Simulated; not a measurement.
# Ru6Gd2, PBE +U: a self-consistent calculation at fixed positions

Program: an electronic-structure code (development build), plane waves with its own PAW datasets. The cell is a known structure type with other elements put in, at an estimated volume. It was generated, and needn't be a real material.

## Input

Lengths are in Å, energies in eV and positions fractional. Keys for the starting density, mixing and convergence are left out.

```yaml
crystal:
  lattice:
    - [4.10521684, 4.10521684, 0.0]
    - [4.10521684, -4.10521684, 0.0]
    - [0.0, 0.0, 4.10521684]
  atoms:
    - { symbol: Ru, position: [0.25, 0.75, 0.5], spin: 2.0 }
    - { symbol: Ru, position: [0.75, 0.25, 0.5], spin: 2.0 }
    - { symbol: Ru, position: [0.25, 0.25, 0.5], spin: 2.0 }
    - { symbol: Ru, position: [0.75, 0.75, 0.5], spin: 2.0 }
    - { symbol: Ru, position: [0.0, 0.5, 0.0], spin: 2.0 }
    - { symbol: Ru, position: [0.5, 0.0, 0.0], spin: 2.0 }
    - { symbol: Gd, position: [0.0, 0.0, 0.0], spin: 7.0 }
    - { symbol: Gd, position: [0.5, 0.5, 0.0], spin: 7.0 }
kpoints:
  mp_grid: { grid: [3, 3, 5], shift: [0.0, 0.0, 0.0] }
magnetization:
  spin_polarized: true
scf:
  occupations: { method: methfessel_paxton, width: 0.0272 }
hamiltonian:
  pseudopotentials: { kind: paw }
  xc: pbe
  hubbard:
    projectors: all-electron-ortho-atomic
    sites: [{ species: Gd, l: f, u_eff: 6.32 }]
basis:
  ecutwfc: 420
```

## Result

- Free energy: -53933.6430 eV per cell, -6741.7054 eV per atom (its zero depends on the PAW datasets)
- Energy extrapolated to zero smearing: -53933.6433 eV per cell
- Valence electrons: 132
- k-points at the start of the run: 9
- Spin: collinear
- Total spin moment of the cell: about 11.9 μB

Electrons near each atom are the smooth valence density's integral over a sphere (radii in Å: Ru 1.40, Gd 1.40). The spheres may overlap, only waves up to 11 Å⁻¹ are summed, and the values aren't ionic charges. The spin moments are the program's own, from other spheres that don't overlap.

| Atom | Electrons | Spin moment, μB |
|---|---|---|
| Ru 1 | 15.05 | -0.43 |
| Ru 2 | 15.05 | -0.43 |
| Ru 3 | 15.05 | -0.43 |
| Ru 4 | 15.05 | -0.43 |
| Ru 5 | 15.06 | -0.29 |
| Ru 6 | 15.06 | -0.29 |
| Gd 7 | 16.07 | 7.02 |
| Gd 8 | 16.07 | 7.02 |

Long-wave Fourier components of the smooth valence density, as its integral over the cell times exp(-iG·r), in electrons:

| h k l | d, Å | Re | Im |
|---|---|---|---|
| 0 0 1 | 4.105 | 2.03 | 0.00 |
| 1 1 0 | 4.105 | 2.02 | 0.00 |
| 1 -1 0 | 4.105 | 2.02 | 0.00 |
| 0 2 0 | 2.903 | 1.55 | 0.00 |
| 1 1 1 | 2.903 | 1.52 | 0.00 |
| 1 1 -1 | 2.903 | 1.52 | 0.00 |
| 1 -1 1 | 2.903 | 1.52 | 0.00 |
| 1 -1 -1 | 2.903 | 1.52 | 0.00 |
| 2 0 0 | 2.903 | 1.55 | 0.00 |
| 0 2 1 | 2.370 | 60.8 | 0.00 |
| 0 2 -1 | 2.370 | 60.8 | 0.00 |
| 2 0 1 | 2.370 | 60.8 | 0.00 |
| 2 0 -1 | 2.370 | 60.8 | 0.00 |
| 0 0 2 | 2.053 | 49.4 | 0.00 |

This state isn't known to be the ground state.
